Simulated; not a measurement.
# Ni2C2O6, a composed functional: a self-consistent calculation at fixed positions

Program: an electronic-structure code (development build), plane waves with its own PAW datasets. The cell is a known structure type with other elements put in, at an estimated volume. It was generated, and needn't be a real material.

## Input

Lengths are in Å, energies in eV and positions fractional. Keys for the starting density, mixing and convergence are left out.

```yaml
crystal:
  lattice:
    - [4.46868489, 0.0, 0.0]
    - [-2.23434244, 3.869997, 0.0]
    - [-2.23434244, 1.28999866, 4.82798267]
  atoms:
    - { symbol: Ni, position: [0.0, 0.0, 0.0] }
    - { symbol: Ni, position: [0.5, 0.5, 0.5] }
    - { symbol: C, position: [0.25, 0.75, 0.75] }
    - { symbol: C, position: [0.75, 0.25, 0.25] }
    - { symbol: O, position: [0.5274, 0.75, 0.75] }
    - { symbol: O, position: [0.25, 0.0274, 0.75] }
    - { symbol: O, position: [0.9726, 0.4726, 0.75] }
    - { symbol: O, position: [0.4726, 0.25, 0.25] }
    - { symbol: O, position: [0.75, 0.9726, 0.25] }
    - { symbol: O, position: [0.0274, 0.5274, 0.25] }
kpoints:
  mp_grid: { grid: [5, 5, 4], shift: [0.0, 0.0, 0.0] }
magnetization:
  spin_polarized: false
scf:
  occupations: { method: cold, width: 0.0273 }
  lower_state_search: "off"
hamiltonian:
  pseudopotentials: { kind: paw }
  xc: { exchange: { rpbe: 0.7, b88: 0.3 }, correlation: lyp }
basis:
  ecutwfc: 420
```

## Result

- Free energy: -15608.6111 eV per cell, -1560.8611 eV per atom (its zero depends on the PAW datasets)
- Energy extrapolated to zero smearing: -15608.6107 eV per cell
- Valence electrons: 80
- k-points at the start of the run: 33
- Spin: not polarised

Electrons near each atom are the smooth valence density's integral over a sphere (radii in Å: Ni 1.38, C 1.06, O 0.95). The spheres may overlap, only waves up to 11 Å⁻¹ are summed, and the values aren't ionic charges.

| Atom | Electrons |
|---|---|
| Ni 1 | 17.86 |
| Ni 2 | 17.86 |
| C 3 | 6.59 |
| C 4 | 6.59 |
| O 5 | 6.09 |
| O 6 | 6.09 |
| O 7 | 6.09 |
| O 8 | 6.09 |
| O 9 | 6.09 |
| O 10 | 6.09 |

Long-wave Fourier components of the smooth valence density, as its integral over the cell times exp(-iG·r), in electrons:

| h k l | d, Å | Re | Im |
|---|---|---|---|
| 0 1 1 | 3.413 | 17.7 | 0.00 |
| 1 -1 0 | 3.413 | 17.7 | 0.00 |
| 1 0 -1 | 3.413 | 17.7 | 0.00 |
| 0 1 -1 | 2.644 | 34.2 | 0.00 |
| 1 0 1 | 2.644 | 34.2 | 0.00 |
| 1 -1 -2 | 2.644 | 34.2 | 0.00 |
| 0 0 2 | 2.414 | -1.75 | 0.00 |
| 1 1 0 | 2.234 | 16.6 | 0.00 |
| 1 -2 -1 | 2.234 | 16.6 | 0.00 |
| 2 -1 -1 | 2.234 | 16.6 | 0.00 |
| 1 1 1 | 2.028 | 14.4 | 0.00 |
| 1 -2 0 | 2.028 | 14.4 | 0.00 |
| 1 -2 -2 | 2.028 | -14.4 | 0.00 |
| 2 -1 0 | 2.028 | -14.4 | 0.00 |

This state isn't known to be the ground state.
